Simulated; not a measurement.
# Sr3Sb4Li4, PBE: a self-consistent calculation at fixed positions

Program: an electronic-structure code (development build), plane waves with its own PAW datasets. The cell matches entry 7222859 of the Crystallography Open Database, at 1.021 times its volume per atom.

## Input

Lengths are in Å, energies in eV and positions fractional. Keys for the starting density, mixing and convergence are left out.

```yaml
crystal:
  lattice:
    - [0.0, 4.914446, 0.0]
    - [0.0, 0.0, 7.552939]
    - [7.975904, 2.457223, -3.77647]
  atoms:
    - { symbol: Sr, position: [0.5, 0.0, 0.0] }
    - { symbol: Sb, position: [0.0, 0.312, 0.0] }
    - { symbol: Sb, position: [0.0, 0.688, 0.0] }
    - { symbol: Sb, position: [0.288, 0.212, 0.424] }
    - { symbol: Sb, position: [0.712, 0.788, 0.576] }
    - { symbol: Sr, position: [0.369, 0.631, 0.262] }
    - { symbol: Sr, position: [0.631, 0.369, 0.738] }
    - { symbol: Li, position: [0.82, 0.37, 0.36] }
    - { symbol: Li, position: [0.18, 0.01, 0.64] }
    - { symbol: Li, position: [0.82, 0.99, 0.36] }
    - { symbol: Li, position: [0.18, 0.63, 0.64] }
kpoints:
  mp_grid: { grid: [4, 3, 3], shift: [0.5, 0.0, 0.0] }
magnetization:
  spin_polarized: false
scf:
  occupations: { method: fermi_dirac }
  lower_state_search: "off"
hamiltonian:
  pseudopotentials: { kind: paw }
  xc: pbe
basis:
  ecutwfc: 420
```

## Result

- Free energy: -37399.0412 eV per cell, -3399.9128 eV per atom (its zero depends on the PAW datasets)
- Energy extrapolated to zero smearing: -37399.0276 eV per cell
- Valence electrons: 102
- k-points at the start of the run: 12
- Spin: not polarised

Electrons near each atom are the smooth valence density's integral over a sphere (radii in Å: Sr 1.40, Sb 1.40, Li 1.40). The spheres may overlap, only waves up to 11 Å⁻¹ are summed, and the values aren't ionic charges.

| Atom | Electrons |
|---|---|
| Sr 1 | 8.01 |
| Sb 2 | 13.18 |
| Sb 3 | 13.18 |
| Sb 4 | 13.19 |
| Sb 5 | 13.19 |
| Sr 6 | 8.00 |
| Sr 7 | 8.00 |
| Li 8 | 2.64 |
| Li 9 | 2.64 |
| Li 10 | 2.64 |
| Li 11 | 2.64 |

Long-wave Fourier components of the smooth valence density, as its integral over the cell times exp(-iG·r), in electrons:

| h k l | d, Å | Re | Im |
|---|---|---|---|
| 0 0 1 | 7.976 | 3.39 | 0.00 |
| 0 1 0 | 6.826 | -5.13 | 0.00 |
| 0 1 -1 | 6.826 | -5.13 | 0.00 |
| 1 0 0 | 4.697 | 5.77 | 0.00 |
| 1 0 1 | 4.697 | 5.77 | 0.00 |
| 0 1 1 | 4.348 | -10.3 | 0.00 |
| 0 1 -2 | 4.348 | -10.3 | 0.00 |
| 1 1 0 | 4.119 | -21.4 | 0.00 |
| 1 -1 1 | 4.119 | -21.4 | 0.00 |
| 0 0 2 | 3.988 | 26.8 | 0.00 |
| 0 2 -1 | 3.776 | 17.3 | 0.00 |
| 1 1 1 | 3.660 | 2.16 | 0.00 |
| 1 1 -1 | 3.660 | 2.16 | 0.00 |
| 1 -1 0 | 3.660 | 2.16 | 0.00 |

This state isn't known to be the ground state.
